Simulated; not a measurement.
# Ta2P2, a composed functional: a self-consistent calculation at fixed positions

Program: an electronic-structure code (development build), plane waves with its own PAW datasets. The cell is disordered. It was generated, and needn't be a real material.

## Input

Lengths are in Å, energies in eV and positions fractional. Keys for the starting density, mixing and convergence are left out.

```yaml
crystal:
  lattice:
    - [4.401381, 0.562419, 1.021808]
    - [-0.355701, 3.976595, -0.233383]
    - [-0.18487, 0.205119, 3.908695]
  atoms:
    - { symbol: Ta, position: [0.311326, 0.729398, 0.59238] }
    - { symbol: Ta, position: [0.504118, 0.224667, 0.052984] }
    - { symbol: P, position: [0.911544, 0.168586, 0.509615] }
    - { symbol: P, position: [0.926228, 0.613802, 0.142254] }
kpoints:
  mp_grid: { grid: [4, 5, 5], shift: [0.0, 0.0, 0.5] }
magnetization:
  spin_polarized: false
scf:
  occupations: { method: fermi_dirac, width: 0.0272 }
  lower_state_search: "off"
hamiltonian:
  pseudopotentials: { kind: paw }
  xc: { exchange: r2scan, correlation: pbesol }
basis:
  ecutwfc: 500
```

## Result

- Free energy: -21435.0596 eV per cell, -5358.7649 eV per atom (its zero depends on the PAW datasets)
- Energy extrapolated to zero smearing: -21435.0575 eV per cell
- Valence electrons: 36
- k-points at the start of the run: 51
- Spin: not polarised

Electrons near each atom are the smooth valence density's integral over a sphere (radii in Å: Ta 1.40, P 1.39). The spheres may overlap, only waves up to 11 Å⁻¹ are summed, and the values aren't ionic charges.

| Atom | Electrons |
|---|---|
| Ta 1 | 11.19 |
| Ta 2 | 11.20 |
| P 3 | 4.79 |
| P 4 | 4.80 |

Long-wave Fourier components of the smooth valence density, as its integral over the cell times exp(-iG·r), in electrons:

| h k l | d, Å | Re | Im |
|---|---|---|---|
| 1 0 0 | 4.474 | -7.37 | -5.35 |
| 0 1 0 | 3.998 | -0.50 | -0.56 |
| 0 0 1 | 3.851 | -0.05 | 0.01 |
| 1 0 1 | 3.228 | -0.78 | 4.81 |
| 1 1 0 | 3.018 | 5.50 | 4.45 |
| 1 -1 0 | 2.945 | -7.53 | -3.18 |
| 0 1 -1 | 2.783 | 4.28 | -8.74 |
| 0 1 1 | 2.765 | -4.22 | -8.24 |
| 1 0 -1 | 2.684 | -7.34 | 4.37 |
| 1 1 1 | 2.527 | -3.87 | 10.5 |
| 1 -1 1 | 2.497 | -1.27 | -10.3 |
| 1 1 -1 | 2.248 | -7.04 | 2.24 |
| 2 0 0 | 2.237 | 1.94 | 3.96 |
| 1 -1 -1 | 2.209 | 5.01 | -4.92 |

This state isn't known to be the ground state.
